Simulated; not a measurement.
# Se2O6Pb2, PBE: a self-consistent calculation at fixed positions

Program: an electronic-structure code (development build), plane waves with its own PAW datasets. The cell is strained, with displaced atoms. It was generated, and needn't be a real material.

## Input

Lengths are in Å, energies in eV and positions fractional. Keys for the starting density, mixing and convergence are left out.

```yaml
crystal:
  lattice:
    - [4.516426, -0.064853, -0.066594]
    - [-0.078715, 5.533568, 0.034949]
    - [-1.951224, 0.066932, 6.636525]
  atoms:
    - { symbol: Se, position: [0.077307, 0.744081, 0.165419] }
    - { symbol: Se, position: [0.916959, 0.24818, 0.83761] }
    - { symbol: O, position: [0.723511, 0.764389, 0.145332] }
    - { symbol: O, position: [0.29868, 0.246253, 0.877929] }
    - { symbol: Pb, position: [0.642819, 0.248058, 0.29411] }
    - { symbol: Pb, position: [0.350315, 0.75026, 0.69946] }
    - { symbol: O, position: [0.196951, 0.524012, 0.344133] }
    - { symbol: O, position: [0.80825, 0.021629, 0.666418] }
    - { symbol: O, position: [0.797603, 0.489429, 0.661885] }
    - { symbol: O, position: [0.205785, 0.991552, 0.329309] }
kpoints:
  mp_grid: { grid: [4, 3, 3], shift: [0.5, 0.5, 0.0] }
magnetization:
  spin_polarized: false
scf:
  occupations: { method: fermi_dirac }
  lower_state_search: "off"
hamiltonian:
  pseudopotentials: { kind: paw }
  xc: pbe
basis:
  ecutwfc: 420
```

## Result

- Free energy: -38150.4275 eV per cell, -3815.0428 eV per atom (its zero depends on the PAW datasets)
- Energy extrapolated to zero smearing: -38150.4275 eV per cell
- Valence electrons: 96
- k-points at the start of the run: 18
- Spin: not polarised

Electrons near each atom are the smooth valence density's integral over a sphere (radii in Å: Se 1.40, O 0.95, Pb 1.40). The spheres may overlap, only waves up to 11 Å⁻¹ are summed, and the values aren't ionic charges.

| Atom | Electrons |
|---|---|
| Se 1 | 17.19 |
| Se 2 | 16.75 |
| O 3 | 5.88 |
| O 4 | 5.75 |
| Pb 5 | 11.73 |
| Pb 6 | 11.71 |
| O 7 | 5.73 |
| O 8 | 5.73 |
| O 9 | 5.66 |
| O 10 | 5.68 |

Long-wave Fourier components of the smooth valence density, as its integral over the cell times exp(-iG·r), in electrons:

| h k l | d, Å | Re | Im |
|---|---|---|---|
| 0 0 1 | 6.607 | 3.65 | -0.81 |
| 0 1 0 | 5.532 | 0.45 | -0.03 |
| 1 0 0 | 4.313 | 14.4 | 0.21 |
| 0 1 1 | 4.266 | 13.2 | -1.31 |
| 1 0 -1 | 4.230 | 14.8 | 0.38 |
| 0 1 -1 | 4.217 | -11.8 | -1.07 |
| 1 -1 0 | 3.442 | -17.4 | -0.74 |
| 1 -1 -1 | 3.411 | 30.5 | -0.38 |
| 1 1 0 | 3.363 | 16.3 | 1.47 |
| 1 1 -1 | 3.311 | -30.7 | -1.02 |
| 0 0 2 | 3.303 | -33.8 | -0.16 |
| 1 0 1 | 3.204 | 2.72 | 0.15 |
| 1 0 -2 | 3.103 | -11.5 | -0.80 |
| 0 1 2 | 2.851 | 32.0 | -1.24 |

This state isn't known to be the ground state.
